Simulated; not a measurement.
# LuCu5, r2SCAN +U: a self-consistent calculation at fixed positions

Program: an electronic-structure code (development build), plane waves with its own PAW datasets. The cell is a slab in vacuum. It was generated, and needn't be a real material.

## Input

Lengths are in Å, energies in eV and positions fractional. Keys for the starting density, mixing and convergence are left out.

```yaml
crystal:
  lattice:
    - [4.981365, 0.0, 0.0]
    - [-0.064638, 4.912487, 0.0]
    - [0.0, 0.0, 14.971117]
  atoms:
    - { symbol: Lu, position: [0.549086, 0.432033, 0.202569] }
    - { symbol: Cu, position: [0.557972, 0.70269, 0.03174] }
    - { symbol: Cu, position: [0.564253, 0.176917, 0.029452] }
    - { symbol: Cu, position: [0.813558, 0.95162, 0.147353] }
    - { symbol: Cu, position: [0.323838, 0.942962, 0.142574] }
    - { symbol: Cu, position: [0.053331, 0.442176, 0.085899] }
kpoints:
  mp_grid: { grid: [4, 4, 1], shift: [0.0, 0.0, 0.0] }
magnetization:
  spin_polarized: false
scf:
  occupations: { method: fermi_dirac }
  lower_state_search: "off"
hamiltonian:
  pseudopotentials: { kind: paw }
  xc: r2scan
  hubbard:
    projectors: all-electron-ortho-atomic
    sites: [{ species: Cu, l: d, u_eff: 4.08 }]
basis:
  ecutwfc: 500
```

## Result

- Free energy: -47893.7832 eV per cell, -7982.2972 eV per atom (its zero depends on the PAW datasets)
- Energy extrapolated to zero smearing: -47893.7365 eV per cell
- Valence electrons: 120
- k-points at the start of the run: 10
- Spin: not polarised

Electrons near each atom are the smooth valence density's integral over a sphere (radii in Å: Lu 1.40, Cu 1.40). The spheres may overlap, only waves up to 11 Å⁻¹ are summed, and the values aren't ionic charges.

| Atom | Electrons |
|---|---|
| Lu 1 | 22.64 |
| Cu 2 | 18.50 |
| Cu 3 | 18.50 |
| Cu 4 | 18.54 |
| Cu 5 | 18.60 |
| Cu 6 | 18.16 |

Eigenvalues of the Hubbard occupation matrices (for one spin):

- Cu 2 3d: 0.98 0.99 0.99 0.99 0.99
- Cu 3 3d: 0.98 0.99 0.99 0.99 0.99
- Cu 4 3d: 0.98 0.98 0.99 0.99 0.99
- Cu 5 3d: 0.98 0.98 0.98 0.99 0.99
- Cu 6 3d: 0.98 0.99 0.99 0.99 0.99

Long-wave Fourier components of the smooth valence density, as the integral over the cell of the density times exp(-iG·r), in electrons:

| h k l | d, Å | Re | Im |
|---|---|---|---|
| 0 0 1 | 14.971 | 83.2 | -69.8 |
| 0 0 2 | 7.486 | 14.0 | -77.7 |
| 0 0 3 | 4.990 | -20.3 | -36.2 |
| 1 0 0 | 4.981 | -36.5 | 14.0 |
| 0 1 0 | 4.912 | -0.02 | -2.58 |
| 1 0 1 | 4.726 | -17.5 | 26.7 |
| 1 0 -1 | 4.726 | -29.9 | -7.89 |
| 0 1 1 | 4.668 | 0.78 | 0.25 |
| 0 1 -1 | 4.668 | 5.03 | -0.30 |
| 1 0 2 | 4.147 | -1.87 | 12.5 |
| 1 0 -2 | 4.147 | -8.91 | -6.77 |
| 0 1 2 | 4.107 | 3.43 | -4.83 |
| 0 1 -2 | 4.107 | 0.92 | 9.04 |
| 0 0 4 | 3.743 | -6.88 | -2.18 |

This state isn't known to be the ground state.
